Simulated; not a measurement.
# I4AsB, r2SCAN: a self-consistent calculation at fixed positions

Program: an electronic-structure code (development build), plane waves with its own PAW datasets. The cell is a known structure type with other elements put in, then strained and with its atoms displaced. It was generated, and needn't be a real material.

## Input

Lengths are in Å, energies in eV and positions fractional. Keys for the starting density, mixing and convergence are left out.

```yaml
crystal:
  lattice:
    - [0.070579, 6.836726, 0.122916]
    - [6.819438, 0.070579, 0.028853]
    - [3.422997, 3.35988, -5.240194]
  atoms:
    - { symbol: I, position: [0.405935, 0.282147, 0.738172] }
    - { symbol: I, position: [0.719524, 0.143322, 0.261939] }
    - { symbol: I, position: [0.862292, 0.967324, 0.737339] }
    - { symbol: I, position: [0.030132, 0.596351, 0.265223] }
    - { symbol: As, position: [0.994832, 0.99237, 0.010961] }
    - { symbol: B, position: [0.766178, 0.26096, 0.482506] }
kpoints:
  mp_grid: { grid: [3, 3, 4], shift: [0.5, 0.0, 0.0] }
magnetization:
  spin_polarized: false
scf:
  occupations: { method: fermi_dirac }
  lower_state_search: "off"
hamiltonian:
  pseudopotentials: { kind: paw }
  xc: r2scan
basis:
  ecutwfc: 500
```

## Result

- Free energy: -35128.9417 eV per cell, -5854.8236 eV per atom (its zero depends on the PAW datasets)
- Energy extrapolated to zero smearing: -35128.8864 eV per cell
- Valence electrons: 86
- k-points at the start of the run: 19
- Spin: not polarised

Electrons near each atom are the smooth valence density's integral over a sphere (radii in Å: I 1.40, As 1.40, B 1.15). The spheres may overlap, only waves up to 11 Å⁻¹ are summed, and the values aren't ionic charges.

| Atom | Electrons |
|---|---|
| I 1 | 15.14 |
| I 2 | 15.20 |
| I 3 | 15.17 |
| I 4 | 15.19 |
| As 5 | 14.17 |
| B 6 | 2.72 |

Long-wave Fourier components of the smooth valence density, as its integral over the cell times exp(-iG·r), in electrons:

| h k l | d, Å | Re | Im |
|---|---|---|---|
| 1 0 0 | 5.842 | 22.1 | 17.2 |
| 0 1 0 | 5.759 | 21.3 | -16.0 |
| 0 1 1 | 5.718 | 20.7 | 16.9 |
| 1 0 1 | 5.657 | 20.5 | -17.8 |
| 0 0 1 | 5.313 | 6.02 | -1.05 |
| 1 1 1 | 4.876 | 5.96 | -1.30 |
| 1 -1 0 | 4.778 | 6.37 | -0.56 |
| 1 1 0 | 3.649 | 13.3 | 38.9 |
| 1 -1 -1 | 3.587 | 11.4 | -37.5 |
| 1 1 2 | 3.539 | 12.3 | -38.2 |
| 1 -1 1 | 3.519 | 14.6 | 36.8 |
| 2 0 1 | 3.416 | -17.6 | 1.37 |
| 0 2 1 | 3.409 | -17.9 | -0.01 |
| 1 0 -1 | 3.191 | 2.99 | 9.29 |

This state isn't known to be the ground state.
